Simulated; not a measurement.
# Lu2I2O2, a composed functional: a self-consistent calculation at fixed positions

Program: an electronic-structure code (development build), plane waves with its own PAW datasets. The cell is a known structure type with other elements put in, at an estimated volume, with no exact symmetry. It was generated, and needn't be a real material.

## Input

Lengths are in Å, energies in eV and positions fractional. Keys for the starting density, mixing and convergence are left out.

```yaml
crystal:
  lattice:
    - [3.69665934, -0.02993998, -0.10348635]
    - [-0.02993998, 3.77416664, 0.09794366]
    - [-0.24645346, 0.23325203, 9.10697267]
  atoms:
    - { symbol: Lu, position: [0.719252, 0.732359, 0.383451] }
    - { symbol: Lu, position: [0.255001, 0.254768, 0.60954] }
    - { symbol: I, position: [0.249106, 0.269031, 0.172748] }
    - { symbol: I, position: [0.759695, 0.680411, 0.818826] }
    - { symbol: O, position: [0.785126, 0.2373, 0.488224] }
    - { symbol: O, position: [0.222023, 0.743242, 0.481526] }
kpoints:
  mp_grid: { grid: [5, 5, 2], shift: [0.5, 0.0, 0.0] }
magnetization:
  spin_polarized: false
scf:
  occupations: { method: gaussian, width: 0.0109 }
  lower_state_search: "off"
hamiltonian:
  pseudopotentials: { kind: paw }
  xc: { exchange: pbe, correlation: pbe }
basis:
  ecutwfc: 420
```

## Result

- Free energy: -45635.1528 eV per cell, -7605.8588 eV per atom (its zero depends on the PAW datasets)
- Energy extrapolated to zero smearing: -45635.1528 eV per cell
- Valence electrons: 96
- k-points at the start of the run: 26
- Spin: not polarised

Electrons near each atom are the smooth valence density's integral over a sphere (radii in Å: Lu 1.40, I 1.40, O 0.95). The spheres may overlap, only waves up to 11 Å⁻¹ are summed, and the values aren't ionic charges.

| Atom | Electrons |
|---|---|
| Lu 1 | 23.41 |
| Lu 2 | 23.20 |
| I 3 | 15.19 |
| I 4 | 15.17 |
| O 5 | 5.87 |
| O 6 | 5.88 |

Long-wave Fourier components of the smooth valence density, as its integral over the cell times exp(-iG·r), in electrons:

| h k l | d, Å | Re | Im |
|---|---|---|---|
| 0 0 1 | 9.088 | -33.4 | -1.58 |
| 0 0 2 | 4.544 | 0.65 | 1.44 |
| 0 1 0 | 3.770 | -9.07 | -1.15 |
| 1 0 0 | 3.692 | -1.53 | -0.41 |
| 0 1 1 | 3.547 | 3.98 | -2.59 |
| 1 0 -1 | 3.487 | -1.80 | -2.20 |
| 0 1 -1 | 3.421 | -5.79 | 1.79 |
| 1 0 1 | 3.358 | 4.87 | 2.60 |
| 0 0 3 | 3.029 | -10.3 | -3.00 |
| 0 1 2 | 2.977 | -46.0 | -5.45 |
| 1 0 -2 | 2.945 | 49.6 | -0.33 |
| 0 1 -2 | 2.832 | 50.8 | 1.70 |
| 1 0 2 | 2.792 | -46.0 | -4.16 |
| 1 -1 0 | 2.656 | 40.5 | -1.20 |

This state isn't known to be the ground state.
